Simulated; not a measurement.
# AgZnF3, r2SCAN: a self-consistent calculation at fixed positions

Program: an electronic-structure code (development build), plane waves with its own PAW datasets. The cell is a crystal's, with a point defect. It was generated, and needn't be a real material.

## Input

Lengths are in Å, energies in eV and positions fractional. Keys for the starting density, mixing and convergence are left out.

```yaml
crystal:
  lattice:
    - [3.827085, -0.014791, 0.005682]
    - [-0.014791, 3.82701, -0.023688]
    - [0.005682, -0.023688, 3.793522]
  atoms:
    - { symbol: Ag, position: [0.513608, 0.450248, 0.441538] }
    - { symbol: Zn, position: [0.99066, 0.035095, 0.960723] }
    - { symbol: F, position: [0.48179, 0.508878, 0.019833] }
    - { symbol: F, position: [0.990869, 0.496592, 0.472532] }
    - { symbol: F, position: [0.427047, 0.033832, 0.493117] }
kpoints:
  mp_grid: { grid: [5, 5, 5], shift: [0.5, 0.5, 0.5] }
magnetization:
  spin_polarized: false
scf:
  occupations: { method: fermi_dirac, width: 0.0178 }
  lower_state_search: "off"
hamiltonian:
  pseudopotentials: { kind: paw }
  xc: r2scan
basis:
  ecutwfc: 500
```

## Result

- Free energy: -13347.7645 eV per cell, -2669.5529 eV per atom (its zero depends on the PAW datasets)
- Energy extrapolated to zero smearing: -13347.7624 eV per cell
- Valence electrons: 52
- k-points at the start of the run: 63
- Spin: not polarised

Electrons near each atom are the smooth valence density's integral over a sphere (radii in Å: Ag 1.40, Zn 1.40, F 0.96). The spheres may overlap, only waves up to 11 Å⁻¹ are summed, and the values aren't ionic charges.

| Atom | Electrons |
|---|---|
| Ag 1 | 20.72 |
| Zn 2 | 10.85 |
| F 3 | 7.05 |
| F 4 | 6.87 |
| F 5 | 7.02 |

Long-wave Fourier components of the smooth valence density, as its integral over the cell times exp(-iG·r), in electrons:

| h k l | d, Å | Re | Im |
|---|---|---|---|
| 1 0 0 | 3.827 | -10.3 | -1.20 |
| 0 1 0 | 3.827 | -10.7 | -7.50 |
| 0 0 1 | 3.793 | -10.3 | -4.89 |
| 1 -1 0 | 2.716 | 14.2 | -4.78 |
| 0 1 -1 | 2.711 | 13.7 | -4.03 |
| 1 0 1 | 2.698 | 13.1 | 6.95 |
| 1 1 0 | 2.696 | 14.1 | -0.03 |
| 1 0 -1 | 2.690 | 12.8 | -5.02 |
| 0 1 1 | 2.677 | 11.8 | 10.1 |
| 1 -1 1 | 2.220 | 8.62 | 7.86 |
| 1 1 -1 | 2.204 | 10.0 | -0.12 |
| 1 -1 -1 | 2.197 | 12.3 | 10.0 |
| 1 1 1 | 2.190 | 11.9 | -2.62 |
| 2 0 0 | 1.913 | 23.8 | 3.70 |

This state isn't known to be the ground state.
